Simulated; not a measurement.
# Sb6S4, a composed functional: a self-consistent calculation at fixed positions

Program: an electronic-structure code (development build), plane waves with its own PAW datasets. The cell is a known structure type with other elements put in, then strained and with its atoms displaced. It was generated, and needn't be a real material.

## Input

Lengths are in Å, energies in eV and positions fractional. Keys for the starting density, mixing and convergence are left out.

```yaml
crystal:
  lattice:
    - [-0.10776, 3.950941, -0.073836]
    - [5.253995, -2.121772, -0.020151]
    - [0.020436, 2.187437, -11.334641]
  atoms:
    - { symbol: Sb, position: [0.927004, 0.73243, 0.822615] }
    - { symbol: Sb, position: [0.05814, 0.2757, 0.18155] }
    - { symbol: Sb, position: [0.792867, 0.210731, 0.598984] }
    - { symbol: Sb, position: [0.111764, 0.804491, 0.380068] }
    - { symbol: Sb, position: [0.325367, 0.770016, 0.99836] }
    - { symbol: Sb, position: [0.599413, 0.201134, 0.03474] }
    - { symbol: S, position: [0.202562, 0.196164, 0.780387] }
    - { symbol: S, position: [0.859588, 0.84814, 0.228899] }
    - { symbol: S, position: [0.600784, 0.760082, 0.576853] }
    - { symbol: S, position: [0.390918, 0.22832, 0.415994] }
kpoints:
  mp_grid: { grid: [5, 4, 2], shift: [0.5, 0.5, 0.0] }
magnetization:
  spin_polarized: false
scf:
  occupations: { method: cold, width: 0.1013 }
  lower_state_search: "off"
hamiltonian:
  pseudopotentials: { kind: paw }
  xc:
    exchange: { pbe: { weight: 1.0, kappa: 0.851, mu: 0.1569 } }
    correlation: lda
basis:
  ecutwfc: 420
```

## Result

- Free energy: -42546.7847 eV per cell, -4254.6785 eV per atom (its zero depends on the PAW datasets)
- Energy extrapolated to zero smearing: -42546.7847 eV per cell
- Valence electrons: 114
- k-points at the start of the run: 20
- Spin: not polarised

Electrons near each atom are the smooth valence density's integral over a sphere (radii in Å: Sb 1.40, S 1.32). The spheres may overlap, only waves up to 11 Å⁻¹ are summed, and the values aren't ionic charges.

| Atom | Electrons |
|---|---|
| Sb 1 | 13.12 |
| Sb 2 | 13.40 |
| Sb 3 | 12.97 |
| Sb 4 | 13.33 |
| Sb 5 | 13.54 |
| Sb 6 | 13.67 |
| S 7 | 5.31 |
| S 8 | 5.68 |
| S 9 | 5.39 |
| S 10 | 5.48 |

Long-wave Fourier components of the smooth valence density, as its integral over the cell times exp(-iG·r), in electrons:

| h k l | d, Å | Re | Im |
|---|---|---|---|
| 0 0 1 | 11.290 | 10.5 | -4.82 |
| 0 0 2 | 5.645 | 9.04 | -3.20 |
| 0 1 0 | 5.194 | 13.9 | -0.31 |
| 0 1 1 | 4.753 | -7.88 | -0.71 |
| 0 1 -1 | 4.684 | 4.34 | 4.10 |
| 0 1 2 | 3.859 | -27.5 | 0.03 |
| 0 1 -2 | 3.786 | 35.9 | -0.51 |
| 0 0 3 | 3.763 | 4.53 | -3.07 |
| 1 -1 1 | 3.724 | -3.70 | 0.42 |
| 1 -1 0 | 3.689 | -14.3 | -7.15 |
| 1 0 1 | 3.599 | -19.7 | -9.57 |
| 1 0 0 | 3.552 | 13.7 | 0.10 |
| 1 -1 2 | 3.402 | 3.16 | 8.06 |
| 1 -1 -1 | 3.323 | -11.0 | 0.01 |

This state isn't known to be the ground state.
